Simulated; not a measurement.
# ScH2, r2SCAN: a self-consistent calculation at fixed positions

Program: an electronic-structure code (development build), plane waves with its own PAW datasets. The cell is a known structure type with other elements put in, at an estimated volume. It was generated, and needn't be a real material.

## Input

Lengths are in Å, energies in eV and positions fractional. Keys for the starting density, mixing and convergence are left out.

```yaml
crystal:
  lattice:
    - [0.0, 2.447672, 2.447672]
    - [2.447672, 0.0, 2.447672]
    - [2.447672, 2.447672, 0.0]
  atoms:
    - { symbol: Sc, position: [0.0, 0.0, 0.0] }
    - { symbol: H, position: [0.25, 0.25, 0.25] }
    - { symbol: H, position: [0.75, 0.75, 0.75] }
kpoints:
  mp_grid: { grid: [6, 6, 6], shift: [0.0, 0.0, 0.0] }
magnetization:
  spin_polarized: false
scf:
  occupations: { method: methfessel_paxton, width: 0.1468 }
  lower_state_search: "off"
hamiltonian:
  pseudopotentials: { kind: paw }
  xc: r2scan
basis:
  ecutwfc: 500
```

## Result

- Free energy: -2174.6920 eV per cell, -724.8973 eV per atom (its zero depends on the PAW datasets)
- Energy extrapolated to zero smearing: -2174.6920 eV per cell
- Valence electrons: 13
- k-points at the start of the run: 16
- Spin: not polarised

Electrons near each atom are the smooth valence density's integral over a sphere (radii in Å: Sc 1.40, H 0.66). The spheres may overlap, only waves up to 11 Å⁻¹ are summed, and the values aren't ionic charges.

| Atom | Electrons |
|---|---|
| Sc 1 | 9.51 |
| H 2 | 0.70 |
| H 3 | 0.70 |

Long-wave Fourier components of the smooth valence density, as its integral over the cell times exp(-iG·r), in electrons:

| h k l | d, Å | Re | Im |
|---|---|---|---|
| 0 0 1 | 2.826 | 5.93 | 0.00 |
| 0 1 0 | 2.826 | 5.93 | 0.00 |
| 1 0 0 | 2.826 | 5.93 | 0.00 |
| 1 1 1 | 2.826 | 5.93 | 0.00 |
| 0 1 1 | 2.448 | 3.95 | 0.00 |
| 1 0 1 | 2.448 | 3.95 | 0.00 |
| 1 1 0 | 2.448 | 3.95 | 0.00 |
| 0 1 -1 | 1.731 | 4.02 | 0.00 |
| 1 0 -1 | 1.731 | 4.02 | 0.00 |
| 1 1 2 | 1.731 | 4.02 | 0.00 |
| 1 2 1 | 1.731 | 4.02 | 0.00 |
| 1 -1 0 | 1.731 | 4.02 | 0.00 |
| 2 1 1 | 1.731 | 4.02 | 0.00 |
| 0 1 2 | 1.476 | 2.30 | 0.00 |

This state isn't known to be the ground state.
